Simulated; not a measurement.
# Li2O8P2Cu2, PBE +U: a self-consistent calculation at fixed positions

Program: an electronic-structure code (development build), plane waves with its own PAW datasets. The cell is a known structure type with other elements put in, then strained and with its atoms displaced. It was generated, and needn't be a real material.

## Input

Lengths are in Å, energies in eV and positions fractional. Keys for the starting density, mixing and convergence are left out.

```yaml
crystal:
  lattice:
    - [2.59871, 4.195011, 0.013581]
    - [2.755612, -4.298452, 0.073958]
    - [-0.100056, 0.045496, -6.225639]
  atoms:
    - { symbol: Li, position: [0.67012, 0.321633, 0.754882] }
    - { symbol: Li, position: [0.32162, 0.670739, 0.248967] }
    - { symbol: O, position: [0.244478, 0.75214, 0.958349] }
    - { symbol: O, position: [0.756711, 0.251092, 0.454246] }
    - { symbol: O, position: [0.757144, 0.247298, 0.044194] }
    - { symbol: O, position: [0.247733, 0.7592, 0.546045] }
    - { symbol: P, position: [0.349969, 0.6478, 0.749342] }
    - { symbol: P, position: [0.650977, 0.34864, 0.251027] }
    - { symbol: O, position: [0.68794, 0.761878, 0.749233] }
    - { symbol: O, position: [0.304584, 0.237583, 0.255564] }
    - { symbol: O, position: [0.760145, 0.695425, 0.24933] }
    - { symbol: O, position: [0.243873, 0.311677, 0.748315] }
    - { symbol: Cu, position: [0.001968, 0.001928, 0.997907], spin: 1.0 }
    - { symbol: Cu, position: [0.003108, 0.99988, 0.504875], spin: 1.0 }
kpoints:
  mp_grid: { grid: [4, 4, 3], shift: [0.5, 0.0, 0.0] }
magnetization:
  spin_polarized: true
scf:
  occupations: { method: methfessel_paxton, width: 0.1874 }
hamiltonian:
  pseudopotentials: { kind: paw }
  xc: pbe
  hubbard:
    projectors: all-electron-ortho-atomic
    sites: [{ species: Cu, l: d, u_eff: 2.59 }]
basis:
  ecutwfc: 420
```

## Result

- Free energy: -19713.9109 eV per cell, -1408.1365 eV per atom (its zero depends on the PAW datasets)
- Energy extrapolated to zero smearing: -19713.9137 eV per cell
- Valence electrons: 102
- k-points at the start of the run: 24
- Spin: collinear
- Total spin moment of the cell: about 2.0 μB

Electrons near each atom are the smooth valence density's integral over a sphere (radii in Å: Li 1.40, O 0.95, P 1.39, Cu 1.40). The spheres may overlap, only waves up to 11 Å⁻¹ are summed, and the values aren't ionic charges. The spin moments are the program's own, from other spheres that don't overlap.

| Atom | Electrons | Spin moment, μB |
|---|---|---|
| Li 1 | 3.27 | 0.00 |
| Li 2 | 3.27 | 0.00 |
| O 3 | 5.86 | 0.07 |
| O 4 | 5.88 | 0.05 |
| O 5 | 5.88 | 0.06 |
| O 6 | 5.86 | 0.06 |
| P 7 | 9.52 | 0.00 |
| P 8 | 9.28 | 0.00 |
| O 9 | 5.94 | 0.06 |
| O 10 | 5.89 | 0.07 |
| O 11 | 5.82 | 0.08 |
| O 12 | 5.88 | 0.06 |
| Cu 13 | 18.37 | 0.67 |
| Cu 14 | 18.40 | 0.68 |

Long-wave Fourier components of the smooth valence density, as its integral over the cell times exp(-iG·r), in electrons:

| h k l | d, Å | Re | Im |
|---|---|---|---|
| 0 0 1 | 6.223 | -0.15 | 0.68 |
| 0 1 0 | 4.604 | 25.0 | -0.17 |
| 1 0 0 | 4.451 | 25.0 | -0.67 |
| 1 -1 0 | 4.244 | 26.3 | -0.14 |
| 0 1 -1 | 3.764 | 6.08 | -0.58 |
| 1 0 -1 | 3.654 | -5.88 | 0.17 |
| 0 1 1 | 3.641 | -6.11 | 0.61 |
| 1 0 1 | 3.587 | 6.11 | 0.50 |
| 1 -1 1 | 3.529 | -8.77 | 1.23 |
| 1 -1 -1 | 3.484 | 8.10 | -0.14 |
| 0 0 2 | 3.111 | 19.6 | -0.41 |
| 1 1 0 | 2.675 | 33.7 | -0.73 |
| 0 1 -2 | 2.621 | 31.7 | 0.47 |
| 1 0 -2 | 2.574 | 32.6 | 0.19 |

This state isn't known to be the ground state.
